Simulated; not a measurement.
# PdMg, PBE: a self-consistent calculation at fixed positions

Program: an electronic-structure code (development build), plane waves with its own PAW datasets. The cell is a known structure type with other elements put in, then strained and with its atoms displaced. It was generated, and needn't be a real material.

## Input

Lengths are in Å, energies in eV and positions fractional. Keys for the starting density, mixing and convergence are left out.

```yaml
crystal:
  lattice:
    - [3.092405, 0.084701, -0.048913]
    - [0.084701, 3.128919, 0.023211]
    - [-0.048913, 0.023211, 3.192548]
  atoms:
    - { symbol: Pd, position: [0.94754, 0.988347, 0.024766] }
    - { symbol: Mg, position: [0.502831, 0.533127, 0.498992] }
kpoints:
  mp_grid: { grid: [6, 6, 6], shift: [0.5, 0.0, 0.0] }
magnetization:
  spin_polarized: false
scf:
  occupations: { method: fermi_dirac }
  lower_state_search: "off"
hamiltonian:
  pseudopotentials: { kind: paw }
  xc: pbe
basis:
  ecutwfc: 420
```

## Result

- Free energy: -8897.9560 eV per cell, -4448.9780 eV per atom (its zero depends on the PAW datasets)
- Energy extrapolated to zero smearing: -8897.9453 eV per cell
- Valence electrons: 28
- k-points at the start of the run: 108
- Spin: not polarised

Electrons near each atom are the smooth valence density's integral over a sphere (radii in Å: Pd 1.40, Mg 1.40). The spheres may overlap, only waves up to 11 Å⁻¹ are summed, and the values aren't ionic charges.

| Atom | Electrons |
|---|---|
| Pd 1 | 17.38 |
| Mg 2 | 9.32 |

Long-wave Fourier components of the smooth valence density, as its integral over the cell times exp(-iG·r), in electrons:

| h k l | d, Å | Re | Im |
|---|---|---|---|
| 0 0 1 | 3.191 | 4.77 | -1.96 |
| 0 1 0 | 3.125 | 4.92 | 2.40 |
| 1 0 0 | 3.088 | 4.08 | 4.02 |
| 1 1 0 | 2.259 | 14.0 | 2.05 |
| 1 0 -1 | 2.255 | 13.9 | 3.92 |
| 0 1 1 | 2.251 | 14.7 | -1.95 |
| 0 1 -1 | 2.215 | 14.2 | 0.63 |
| 1 0 1 | 2.185 | 14.3 | 1.38 |
| 1 -1 0 | 2.139 | 13.7 | 3.19 |
| 1 1 -1 | 1.854 | 0.22 | 4.73 |
| 1 1 1 | 1.834 | 0.92 | 2.75 |
| 1 -1 -1 | 1.804 | 0.44 | 1.51 |
| 1 -1 1 | 1.750 | 0.72 | -0.43 |
| 0 0 2 | 1.595 | 9.49 | -1.43 |

This state isn't known to be the ground state.
